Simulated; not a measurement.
# Pd3AuB, a composed functional: a self-consistent calculation at fixed positions

Program: an electronic-structure code (development build), plane waves with its own PAW datasets. The cell is a known structure type with other elements put in, at an estimated volume. It was generated, and needn't be a real material.

## Input

Lengths are in Å, energies in eV and positions fractional. Keys for the starting density, mixing and convergence are left out.

```yaml
crystal:
  lattice:
    - [4.00935083, 0.0, 0.0]
    - [0.0, 4.00935083, 0.0]
    - [0.0, 0.0, 4.00935083]
  atoms:
    - { symbol: Pd, position: [0.0, 0.5, 0.5] }
    - { symbol: Pd, position: [0.5, 0.0, 0.5] }
    - { symbol: Pd, position: [0.5, 0.5, 0.0] }
    - { symbol: Au, position: [0.0, 0.0, 0.0] }
    - { symbol: B, position: [0.5, 0.5, 0.5] }
kpoints:
  mp_grid: { grid: [5, 5, 5], shift: [0.5, 0.5, 0.5] }
magnetization:
  spin_polarized: false
scf:
  occupations: { method: fermi_dirac }
  lower_state_search: "off"
hamiltonian:
  pseudopotentials: { kind: paw }
  xc: { exchange: r2scan, correlation: pbe }
basis:
  ecutwfc: 500
```

## Result

- Free energy: -34274.4804 eV per cell, -6854.8961 eV per atom (its zero depends on the PAW datasets)
- Energy extrapolated to zero smearing: -34274.4570 eV per cell
- Valence electrons: 76
- k-points at the start of the run: 10
- Spin: not polarised

Electrons near each atom are the smooth valence density's integral over a sphere (radii in Å: Pd 1.40, Au 1.40, B 1.15). The spheres may overlap, only waves up to 11 Å⁻¹ are summed, and the values aren't ionic charges.

| Atom | Electrons |
|---|---|
| Pd 1 | 17.75 |
| Pd 2 | 17.75 |
| Pd 3 | 17.75 |
| Au 4 | 17.99 |
| B 5 | 3.83 |

Long-wave Fourier components of the smooth valence density, as its integral over the cell times exp(-iG·r), in electrons:

| h k l | d, Å | Re | Im |
|---|---|---|---|
| 0 0 1 | 4.009 | -1.48 | 0.00 |
| 0 1 0 | 4.009 | -1.48 | 0.00 |
| 1 0 0 | 4.009 | -1.48 | 0.00 |
| 0 1 1 | 2.835 | 1.29 | 0.00 |
| 0 1 -1 | 2.835 | 1.29 | 0.00 |
| 1 0 1 | 2.835 | 1.29 | 0.00 |
| 1 0 -1 | 2.835 | 1.29 | 0.00 |
| 1 1 0 | 2.835 | 1.29 | 0.00 |
| 1 -1 0 | 2.835 | 1.29 | 0.00 |
| 1 1 1 | 2.315 | 35.1 | 0.00 |
| 1 1 -1 | 2.315 | 35.1 | 0.00 |
| 1 -1 1 | 2.315 | 35.1 | 0.00 |
| 1 -1 -1 | 2.315 | 35.1 | 0.00 |
| 0 0 2 | 2.005 | 29.9 | 0.00 |

This state isn't known to be the ground state.
